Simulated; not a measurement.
# Yb4In2Ge4, PBE: a self-consistent calculation at fixed positions

Program: an electronic-structure code (development build), plane waves with its own PAW datasets. The cell matches entry 4000654 of the Crystallography Open Database, at 1.020 times its volume per atom.

## Input

Lengths are in Å, energies in eV and positions fractional. Keys for the starting density, mixing and convergence are left out.

```yaml
crystal:
  lattice:
    - [7.245074, 0.0, 0.0]
    - [0.0, 7.245074, 0.0]
    - [0.0, 0.0, 4.330438]
  atoms:
    - { symbol: Yb, position: [0.17477, 0.67477, 0.5] }
    - { symbol: Yb, position: [0.32523, 0.17477, 0.5] }
    - { symbol: Yb, position: [0.82523, 0.32523, 0.5] }
    - { symbol: Yb, position: [0.67477, 0.82523, 0.5] }
    - { symbol: In, position: [0.0, 0.0, 0.0] }
    - { symbol: In, position: [0.5, 0.5, 0.0] }
    - { symbol: Ge, position: [0.377, 0.877, 0.0] }
    - { symbol: Ge, position: [0.123, 0.377, 0.0] }
    - { symbol: Ge, position: [0.623, 0.123, 0.0] }
    - { symbol: Ge, position: [0.877, 0.623, 0.0] }
kpoints:
  mp_grid: { grid: [3, 3, 4], shift: [0.0, 0.0, 0.5] }
magnetization:
  spin_polarized: false
scf:
  occupations: { method: fermi_dirac }
  lower_state_search: "off"
hamiltonian:
  pseudopotentials: { kind: paw }
  xc: pbe
basis:
  ecutwfc: 420
```

## Result

- Free energy: -83561.9186 eV per cell, -8356.1919 eV per atom (its zero depends on the PAW datasets)
- Energy extrapolated to zero smearing: -83561.7238 eV per cell
- Valence electrons: 178
- k-points at the start of the run: 6
- Spin: not polarised

Electrons near each atom are the smooth valence density's integral over a sphere (radii in Å: Yb 1.40, In 1.40, Ge 1.40). The spheres may overlap, only waves up to 11 Å⁻¹ are summed, and the values aren't ionic charges.

| Atom | Electrons |
|---|---|
| Yb 1 | 22.07 |
| Yb 2 | 22.07 |
| Yb 3 | 22.07 |
| Yb 4 | 22.07 |
| In 5 | 11.43 |
| In 6 | 11.43 |
| Ge 7 | 13.07 |
| Ge 8 | 13.07 |
| Ge 9 | 13.07 |
| Ge 10 | 13.07 |

Long-wave Fourier components of the smooth valence density, as its integral over the cell times exp(-iG·r), in electrons:

| h k l | d, Å | Re | Im |
|---|---|---|---|
| 1 1 0 | 5.123 | -20.9 | 0.00 |
| 1 -1 0 | 5.123 | -20.9 | 0.00 |
| 0 0 1 | 4.330 | -12.8 | 0.00 |
| 0 2 0 | 3.623 | -23.8 | 0.00 |
| 2 0 0 | 3.623 | -23.8 | 0.00 |
| 1 1 1 | 3.307 | 9.80 | 0.00 |
| 1 1 -1 | 3.307 | 9.80 | 0.00 |
| 1 -1 1 | 3.307 | 9.80 | 0.00 |
| 1 -1 -1 | 3.307 | 9.80 | 0.00 |
| 1 2 0 | 3.240 | -21.1 | 0.00 |
| 1 -2 0 | 3.240 | 21.1 | 0.00 |
| 2 1 0 | 3.240 | 21.1 | 0.00 |
| 2 -1 0 | 3.240 | -21.1 | 0.00 |
| 0 2 1 | 2.779 | 51.6 | 0.00 |

This state isn't known to be the ground state.
